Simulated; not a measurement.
# Sb2FeDy6, PBE: a self-consistent calculation at fixed positions

Program: an electronic-structure code (development build), plane waves with its own PAW datasets. The cell is strained, with displaced atoms. It was generated, and needn't be a real material.

## Input

Lengths are in Å, energies in eV and positions fractional. Keys for the starting density, mixing and convergence are left out.

```yaml
crystal:
  lattice:
    - [3.991599, 7.029678, 0.026264]
    - [-4.17363, 7.134774, 0.119802]
    - [-0.047711, 0.043016, 4.24644]
  atoms:
    - { symbol: Sb, position: [0.319443, 0.337445, 0.014465] }
    - { symbol: Sb, position: [0.668958, 0.655343, 0.947705] }
    - { symbol: Fe, position: [0.009882, 0.991059, 0.500299] }
    - { symbol: Dy, position: [0.597072, 0.400785, 0.527482] }
    - { symbol: Dy, position: [0.399069, 0.979368, 0.47825] }
    - { symbol: Dy, position: [0.999159, 0.587613, 0.496298] }
    - { symbol: Dy, position: [0.234592, 0.76691, 0.988452] }
    - { symbol: Dy, position: [0.766259, 0.988692, 0.960638] }
    - { symbol: Dy, position: [0.006297, 0.258787, 0.027376] }
kpoints:
  mp_grid: { grid: [3, 3, 4], shift: [0.0, 0.5, 0.5] }
magnetization:
  spin_polarized: false
scf:
  occupations: { method: fermi_dirac }
  lower_state_search: "off"
hamiltonian:
  pseudopotentials: { kind: paw }
  xc: pbe
basis:
  ecutwfc: 420
```

## Result

- Free energy: -81065.0044 eV per cell, -9007.2227 eV per atom (its zero depends on the PAW datasets)
- Energy extrapolated to zero smearing: -81062.7533 eV per cell
- Valence electrons: 166
- k-points at the start of the run: 18
- Spin: not polarised

Electrons near each atom are the smooth valence density's integral over a sphere (radii in Å: Sb 1.40, Fe 1.40, Dy 1.40). The spheres may overlap, only waves up to 11 Å⁻¹ are summed, and the values aren't ionic charges.

| Atom | Electrons |
|---|---|
| Sb 1 | 13.28 |
| Sb 2 | 13.32 |
| Fe 3 | 15.52 |
| Dy 4 | 17.88 |
| Dy 5 | 17.90 |
| Dy 6 | 17.92 |
| Dy 7 | 18.00 |
| Dy 8 | 17.95 |
| Dy 9 | 17.99 |

Long-wave Fourier components of the smooth valence density, as its integral over the cell times exp(-iG·r), in electrons:

| h k l | d, Å | Re | Im |
|---|---|---|---|
| 0 1 0 | 7.150 | 7.26 | 2.98 |
| 1 1 0 | 7.079 | 8.07 | -3.89 |
| 1 0 0 | 6.995 | 13.2 | -2.39 |
| 0 0 1 | 4.245 | 8.13 | 5.13 |
| 1 2 0 | 4.131 | 6.83 | 0.68 |
| 1 -1 0 | 4.081 | 1.68 | -3.87 |
| 2 1 0 | 4.042 | -3.38 | 4.33 |
| 0 1 1 | 3.699 | -4.88 | -2.71 |
| 1 1 1 | 3.673 | -4.41 | 6.42 |
| 1 0 -1 | 3.644 | 12.7 | 3.25 |
| 1 0 1 | 3.614 | -5.10 | -4.66 |
| 1 1 -1 | 3.609 | 2.27 | -2.77 |
| 0 1 -1 | 3.604 | 6.02 | -0.12 |
| 0 2 0 | 3.575 | 14.7 | 12.1 |

This state isn't known to be the ground state.
